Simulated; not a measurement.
# H8Sb8Bi, a composed functional: a self-consistent calculation at fixed positions

Program: an electronic-structure code (development build), plane waves with its own PAW datasets. The cell is a crystal's, with a point defect. It was generated, and needn't be a real material.

## Input

Lengths are in Å, energies in eV and positions fractional. Keys for the starting density, mixing and convergence are left out.

```yaml
crystal:
  lattice:
    - [3.681196, -0.041537, -6.266402]
    - [-0.01796, 6.375756, 0.031487]
    - [3.658273, 0.02059, 6.318078]
  atoms:
    - { symbol: H, position: [0.347219, 0.506439, 0.803777] }
    - { symbol: H, position: [0.836435, 0.478383, 0.297311] }
    - { symbol: H, position: [0.090285, 0.003356, 0.547484] }
    - { symbol: H, position: [0.594939, 0.006734, 0.042443] }
    - { symbol: H, position: [0.088271, 0.496331, 0.049361] }
    - { symbol: H, position: [0.588469, 0.493575, 0.544829] }
    - { symbol: H, position: [0.338407, 0.99247, 0.309176] }
    - { symbol: H, position: [0.844982, 0.004268, 0.798366] }
    - { symbol: Sb, position: [0.201917, 0.157484, 0.918323] }
    - { symbol: Sb, position: [0.696127, 0.169, 0.411336] }
    - { symbol: Sb, position: [0.463858, 0.675462, 0.175389] }
    - { symbol: Sb, position: [0.949957, 0.684262, 0.661995] }
    - { symbol: Sb, position: [0.44329, 0.817287, 0.669327] }
    - { symbol: Sb, position: [0.94567, 0.833867, 0.164697] }
    - { symbol: Sb, position: [0.204578, 0.3208, 0.411987] }
    - { symbol: Sb, position: [0.719483, 0.329531, 0.937853] }
    - { symbol: Bi, position: [0.693252, 0.574993, 0.70877] }
kpoints:
  mp_grid: { grid: [3, 3, 3], shift: [0.0, 0.0, 0.5] }
magnetization:
  spin_polarized: false
scf:
  occupations: { method: cold, width: 0.2357 }
  lower_state_search: "off"
hamiltonian:
  pseudopotentials: { kind: paw }
  xc: { exchange: { b88: 0.44, pbe: 0.56 }, correlation: pbe }
total_charge: 1
basis:
  ecutwfc: 420
```

## Result

- Free energy: -64469.4727 eV per cell, -3792.3219 eV per atom (its zero depends on the PAW datasets)
- Energy extrapolated to zero smearing: -64469.4659 eV per cell
- Valence electrons: 142
- k-points at the start of the run: 14
- Spin: not polarised

Electrons near each atom are the smooth valence density's integral over a sphere (radii in Å: H 0.66, Sb 1.40, Bi 1.40). The spheres may overlap, only waves up to 11 Å⁻¹ are summed, and the values aren't ionic charges.

| Atom | Electrons |
|---|---|
| H 1 | 0.51 |
| H 2 | 0.50 |
| H 3 | 0.51 |
| H 4 | 0.50 |
| H 5 | 0.52 |
| H 6 | 1.32 |
| H 7 | 0.50 |
| H 8 | 0.52 |
| Sb 9 | 12.70 |
| Sb 10 | 12.76 |
| Sb 11 | 12.74 |
| Sb 12 | 13.45 |
| Sb 13 | 13.21 |
| Sb 14 | 12.75 |
| Sb 15 | 12.73 |
| Sb 16 | 13.32 |
| Bi 17 | 14.61 |

Long-wave Fourier components of the smooth valence density, as its integral over the cell times exp(-iG·r), in electrons:

| h k l | d, Å | Re | Im |
|---|---|---|---|
| 0 1 0 | 6.375 | -8.81 | 6.84 |
| 0 0 1 | 6.354 | -2.62 | 9.57 |
| 1 0 0 | 6.325 | -3.88 | 12.9 |
| 1 0 -1 | 6.292 | 11.3 | 1.60 |
| 1 -1 0 | 4.513 | 9.49 | -7.72 |
| 0 1 1 | 4.501 | -4.60 | -11.4 |
| 1 -1 -1 | 4.501 | -10.7 | -5.73 |
| 0 1 -1 | 4.500 | 10.5 | 6.22 |
| 1 1 0 | 4.468 | 0.03 | -13.1 |
| 1 1 -1 | 4.456 | -9.91 | 0.23 |
| 1 0 1 | 3.670 | -4.27 | -2.12 |
| 1 0 -2 | 3.650 | -1.94 | -6.77 |
| 2 0 -1 | 3.634 | -2.57 | 8.82 |
| 1 -1 1 | 3.188 | 24.2 | -11.6 |

This state isn't known to be the ground state.
